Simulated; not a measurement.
# Ho4N4, PBE: a self-consistent calculation at fixed positions

Program: an electronic-structure code (development build), plane waves with its own PAW datasets. The cell is disordered. It was generated, and needn't be a real material.

## Input

Lengths are in Å, energies in eV and positions fractional. Keys for the starting density, mixing and convergence are left out.

```yaml
crystal:
  lattice:
    - [4.789209, 0.361174, 0.470682]
    - [-0.403121, 5.153004, 0.102028]
    - [0.536688, -0.025854, 5.324019]
  atoms:
    - { symbol: Ho, position: [0.686896, 0.977151, 0.887104] }
    - { symbol: Ho, position: [0.067325, 0.901243, 0.297193] }
    - { symbol: Ho, position: [0.017575, 0.478545, 0.714639] }
    - { symbol: Ho, position: [0.584905, 0.301717, 0.38992] }
    - { symbol: "N", position: [0.33157, 0.63872, 0.97071] }
    - { symbol: "N", position: [0.205297, 0.06101, 0.871456] }
    - { symbol: "N", position: [0.318534, 0.849323, 0.636451] }
    - { symbol: "N", position: [0.552875, 0.842408, 0.320962] }
kpoints:
  mp_grid: { grid: [4, 4, 4], shift: [0.0, 0.0, 0.0] }
magnetization:
  spin_polarized: false
scf:
  occupations: { method: fermi_dirac }
  lower_state_search: "off"
hamiltonian:
  pseudopotentials: { kind: paw }
  xc: pbe
basis:
  ecutwfc: 420
```

## Result

- Free energy: -46801.5820 eV per cell, -5850.1978 eV per atom (its zero depends on the PAW datasets)
- Energy extrapolated to zero smearing: -46800.4568 eV per cell
- Valence electrons: 104
- k-points at the start of the run: 36
- Spin: not polarised

Electrons near each atom are the smooth valence density's integral over a sphere (radii in Å: Ho 1.40, N 1.02). The spheres may overlap, only waves up to 11 Å⁻¹ are summed, and the values aren't ionic charges.

| Atom | Electrons |
|---|---|
| Ho 1 | 19.22 |
| Ho 2 | 19.23 |
| Ho 3 | 19.18 |
| Ho 4 | 19.08 |
| N 5 | 4.52 |
| N 6 | 4.72 |
| N 7 | 4.70 |
| N 8 | 4.69 |

Long-wave Fourier components of the smooth valence density, as its integral over the cell times exp(-iG·r), in electrons:

| h k l | d, Å | Re | Im |
|---|---|---|---|
| 0 0 1 | 5.247 | -6.52 | 3.84 |
| 0 1 0 | 5.170 | 15.0 | 2.68 |
| 1 0 0 | 4.732 | 4.54 | 5.16 |
| 1 0 1 | 3.917 | -1.97 | 11.6 |
| 0 1 1 | 3.696 | 13.7 | -2.74 |
| 0 1 -1 | 3.669 | 11.6 | 21.1 |
| 1 -1 0 | 3.494 | -17.3 | -5.63 |
| 1 1 0 | 3.486 | 5.52 | 16.6 |
| 1 0 -1 | 3.214 | 1.11 | -5.59 |
| 1 1 1 | 3.127 | -7.74 | -31.6 |
| 1 -1 1 | 3.117 | -24.0 | 3.14 |
| 1 -1 -1 | 2.737 | 28.2 | 40.7 |
| 1 1 -1 | 2.722 | -13.7 | 33.1 |
| 0 0 2 | 2.623 | -16.8 | 29.4 |

This state isn't known to be the ground state.
